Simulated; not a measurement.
# Tb2Si4Pd4, PBE +U: a self-consistent calculation at fixed positions

Program: an electronic-structure code (development build), plane waves with its own PAW datasets. The cell is strained, with displaced atoms. It was generated, and needn't be a real material.

## Input

Lengths are in Å, energies in eV and positions fractional. Keys for the starting density, mixing and convergence are left out.

```yaml
crystal:
  lattice:
    - [-2.066126, 6.322034, 5.02817]
    - [4.163697, -0.00168, 0.015275]
    - [2.062767, 2.059254, -4.969173]
  atoms:
    - { symbol: Tb, position: [0.977189, 0.999355, 0.003567], spin: 6.0 }
    - { symbol: Tb, position: [0.477264, 0.054232, 0.541345], spin: -6.0 }
    - { symbol: Si, position: [0.194479, 0.384454, 0.422008] }
    - { symbol: Si, position: [0.673313, 0.388781, 0.886202] }
    - { symbol: Si, position: [0.342756, 0.69729, 0.090155] }
    - { symbol: Si, position: [0.770749, 0.629937, 0.578977] }
    - { symbol: Pd, position: [0.375248, 0.242375, 0.861308], spin: 1.0 }
    - { symbol: Pd, position: [0.890956, 0.195734, 0.394383], spin: -1.0 }
    - { symbol: Pd, position: [0.121676, 0.743728, 0.66009], spin: 1.0 }
    - { symbol: Pd, position: [0.638775, 0.748119, 0.120296], spin: -1.0 }
kpoints:
  mp_grid: { grid: [3, 5, 4], shift: [0.5, 0.0, 0.0] }
magnetization:
  spin_polarized: true
scf:
  occupations: { method: fermi_dirac }
hamiltonian:
  pseudopotentials: { kind: paw }
  xc: pbe
  hubbard:
    projectors: all-electron-ortho-atomic
    sites: [{ species: Tb, l: f, u_eff: 5.27 }]
basis:
  ecutwfc: 420
```

## Result

- Free energy: -50327.9472 eV per cell, -5032.7947 eV per atom (its zero depends on the PAW datasets)
- Energy extrapolated to zero smearing: -50327.8677 eV per cell
- Valence electrons: 126
- k-points at the start of the run: 31
- Spin: collinear
- Total spin moment of the cell: about 0.1 μB

Electrons near each atom are the smooth valence density's integral over a sphere (radii in Å: Tb 1.40, Si 1.40, Pd 1.40). The spheres may overlap, only waves up to 11 Å⁻¹ are summed, and the values aren't ionic charges. The spin moments are the program's own, from other spheres that don't overlap.

| Atom | Electrons | Spin moment, μB |
|---|---|---|
| Tb 1 | 16.63 | 6.07 |
| Tb 2 | 16.84 | -6.02 |
| Si 3 | 3.63 | 0.00 |
| Si 4 | 4.00 | 0.00 |
| Si 5 | 3.79 | 0.00 |
| Si 6 | 3.87 | 0.00 |
| Pd 7 | 17.73 | 0.00 |
| Pd 8 | 17.46 | 0.00 |
| Pd 9 | 17.40 | 0.00 |
| Pd 10 | 17.58 | 0.00 |

Long-wave Fourier components of the smooth valence density, as its integral over the cell times exp(-iG·r), in electrons:

| h k l | d, Å | Re | Im |
|---|---|---|---|
| 1 0 0 | 7.767 | 0.61 | 0.37 |
| 0 0 1 | 5.176 | 0.76 | 8.77 |
| 1 0 -1 | 4.991 | -29.2 | 7.78 |
| 2 0 0 | 3.883 | 22.0 | 7.07 |
| 0 1 0 | 3.853 | 26.1 | -3.04 |
| 1 0 1 | 3.844 | 22.6 | -0.19 |
| 1 -1 -1 | 3.833 | 9.64 | 10.8 |
| 1 -1 0 | 3.667 | 6.81 | -2.58 |
| 0 1 1 | 3.656 | 0.82 | 8.44 |
| 2 0 -1 | 3.625 | -2.65 | -6.09 |
| 1 1 0 | 3.270 | 0.64 | 6.32 |
| 2 -1 -1 | 3.253 | -2.45 | -4.06 |
| 2 -1 0 | 2.955 | -20.2 | 19.4 |
| 1 1 1 | 2.952 | -20.6 | -4.44 |

This state isn't known to be the ground state. An open f shell has many self-consistent states, and a run often ends in a higher one.
